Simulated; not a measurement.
# Sr4Pd2F2O6, r2SCAN: a self-consistent calculation at fixed positions

Program: an electronic-structure code (development build), plane waves with its own PAW datasets. The cell is a known structure type with other elements put in, then strained and with its atoms displaced. It was generated, and needn't be a real material.

## Input

Lengths are in Å, energies in eV and positions fractional. Keys for the starting density, mixing and convergence are left out.

```yaml
crystal:
  lattice:
    - [3.813959, 0.124696, -0.154335]
    - [0.124696, 4.016349, -0.017432]
    - [-0.52589, -0.0594, 13.847946]
  atoms:
    - { symbol: Sr, position: [0.248665, 0.193434, 0.123633] }
    - { symbol: Sr, position: [0.782082, 0.767726, 0.8871] }
    - { symbol: Sr, position: [0.282839, 0.294437, 0.392815] }
    - { symbol: Sr, position: [0.789688, 0.728716, 0.600893] }
    - { symbol: Pd, position: [0.683312, 0.713596, 0.255891] }
    - { symbol: Pd, position: [0.217928, 0.216612, 0.731031] }
    - { symbol: F, position: [0.767614, 0.835452, 0.07523] }
    - { symbol: F, position: [0.261945, 0.161028, 0.934685] }
    - { symbol: O, position: [0.273574, 0.810526, 0.244018] }
    - { symbol: O, position: [0.798599, 0.249953, 0.233538] }
    - { symbol: O, position: [0.738188, 0.27337, 0.746742] }
    - { symbol: O, position: [0.276542, 0.701818, 0.740842] }
    - { symbol: O, position: [0.747193, 0.805772, 0.399083] }
    - { symbol: O, position: [0.285311, 0.214164, 0.580566] }
kpoints:
  mp_grid: { grid: [5, 5, 2], shift: [0.0, 0.0, 0.5] }
magnetization:
  spin_polarized: false
scf:
  occupations: { method: fermi_dirac }
  lower_state_search: "off"
hamiltonian:
  pseudopotentials: { kind: paw }
  xc: r2scan
basis:
  ecutwfc: 500
```

## Result

- Free energy: -33229.2032 eV per cell, -2373.5145 eV per atom (its zero depends on the PAW datasets)
- Energy extrapolated to zero smearing: -33229.1071 eV per cell
- Valence electrons: 126
- k-points at the start of the run: 25
- Spin: not polarised

Electrons near each atom are the smooth valence density's integral over a sphere (radii in Å: Sr 1.40, Pd 1.40, F 0.96, O 0.95). The spheres may overlap, only waves up to 11 Å⁻¹ are summed, and the values aren't ionic charges.

| Atom | Electrons |
|---|---|
| Sr 1 | 8.20 |
| Sr 2 | 7.98 |
| Sr 3 | 8.02 |
| Sr 4 | 8.02 |
| Pd 5 | 18.70 |
| Pd 6 | 17.89 |
| F 7 | 6.73 |
| F 8 | 6.72 |
| O 9 | 6.07 |
| O 10 | 5.73 |
| O 11 | 5.75 |
| O 12 | 5.69 |
| O 13 | 5.62 |
| O 14 | 5.59 |

Long-wave Fourier components of the smooth valence density, as its integral over the cell times exp(-iG·r), in electrons:

| h k l | d, Å | Re | Im |
|---|---|---|---|
| 0 0 1 | 13.815 | -1.02 | -1.86 |
| 0 0 2 | 6.908 | -36.1 | -5.11 |
| 0 0 3 | 4.605 | 7.10 | 1.63 |
| 0 1 0 | 4.010 | 9.30 | -0.30 |
| 0 1 -1 | 3.856 | -13.6 | 0.58 |
| 0 1 1 | 3.846 | 28.2 | 1.69 |
| 1 0 0 | 3.800 | -2.69 | -1.06 |
| 1 0 -1 | 3.739 | -18.8 | -5.64 |
| 1 0 1 | 3.593 | 22.5 | 8.86 |
| 0 1 -2 | 3.475 | 10.5 | 2.09 |
| 0 1 2 | 3.461 | 0.22 | -2.56 |
| 0 0 4 | 3.454 | 14.3 | 7.43 |
| 1 0 -2 | 3.445 | 6.62 | 2.56 |
| 1 0 2 | 3.225 | -0.74 | -2.34 |

This state isn't known to be the ground state.
